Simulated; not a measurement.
# CeAl2Ge2, r2SCAN: a self-consistent calculation at fixed positions

Program: an electronic-structure code (development build), plane waves with its own PAW datasets. The cell is a known structure type with other elements put in, at an estimated volume. It was generated, and needn't be a real material.

## Input

Lengths are in Å, energies in eV and positions fractional. Keys for the starting density, mixing and convergence are left out.

```yaml
crystal:
  lattice:
    - [4.313115, 0.0, 0.0]
    - [-2.156558, 3.735272, 0.0]
    - [0.0, 0.0, 6.779061]
  atoms:
    - { symbol: Ce, position: [0.0, 0.0, 0.0] }
    - { symbol: Al, position: [0.3333, 0.6667, 0.6438] }
    - { symbol: Al, position: [0.6667, 0.3333, 0.3562] }
    - { symbol: Ge, position: [0.3333, 0.6667, 0.2585] }
    - { symbol: Ge, position: [0.6667, 0.3333, 0.7415] }
kpoints:
  mp_grid: { grid: [5, 5, 3], shift: [0.0, 0.0, 0.0] }
magnetization:
  spin_polarized: false
scf:
  occupations: { method: cold, width: 0.1288 }
  lower_state_search: standard
hamiltonian:
  pseudopotentials: { kind: paw }
  xc: r2scan
basis:
  ecutwfc: 500
```

## Result

- Free energy: -16278.5438 eV per cell, -3255.7088 eV per atom (its zero depends on the PAW datasets)
- Energy extrapolated to zero smearing: -16278.5384 eV per cell
- Valence electrons: 46
- k-points at the start of the run: 24
- Spin: not polarised

Electrons near each atom are the smooth valence density's integral over a sphere (radii in Å: Ce 1.40, Al 1.40, Ge 1.40). The spheres may overlap, only waves up to 11 Å⁻¹ are summed, and the values aren't ionic charges.

| Atom | Electrons |
|---|---|
| Ce 1 | 9.32 |
| Al 2 | 2.10 |
| Al 3 | 2.10 |
| Ge 4 | 13.20 |
| Ge 5 | 13.20 |

Long-wave Fourier components of the smooth valence density, as its integral over the cell times exp(-iG·r), in electrons:

| h k l | d, Å | Re | Im |
|---|---|---|---|
| 0 0 1 | 6.779 | 5.62 | 0.00 |
| 0 1 0 | 3.735 | -5.69 | 0.00 |
| 1 0 0 | 3.735 | -5.69 | 0.00 |
| 1 -1 0 | 3.735 | -5.70 | 0.00 |
| 0 0 2 | 3.389 | -15.6 | 0.00 |
| 0 1 1 | 3.272 | 22.9 | 0.00 |
| 0 1 -1 | 3.272 | -10.6 | 0.00 |
| 1 0 1 | 3.272 | -10.6 | 0.00 |
| 1 0 -1 | 3.272 | 22.9 | 0.00 |
| 1 -1 1 | 3.272 | 22.9 | 0.00 |
| 1 -1 -1 | 3.272 | -10.6 | 0.00 |
| 0 1 2 | 2.510 | 10.4 | 0.00 |
| 0 1 -2 | 2.510 | 13.2 | 0.00 |
| 1 0 2 | 2.510 | 13.2 | 0.00 |

This state isn't known to be the ground state.
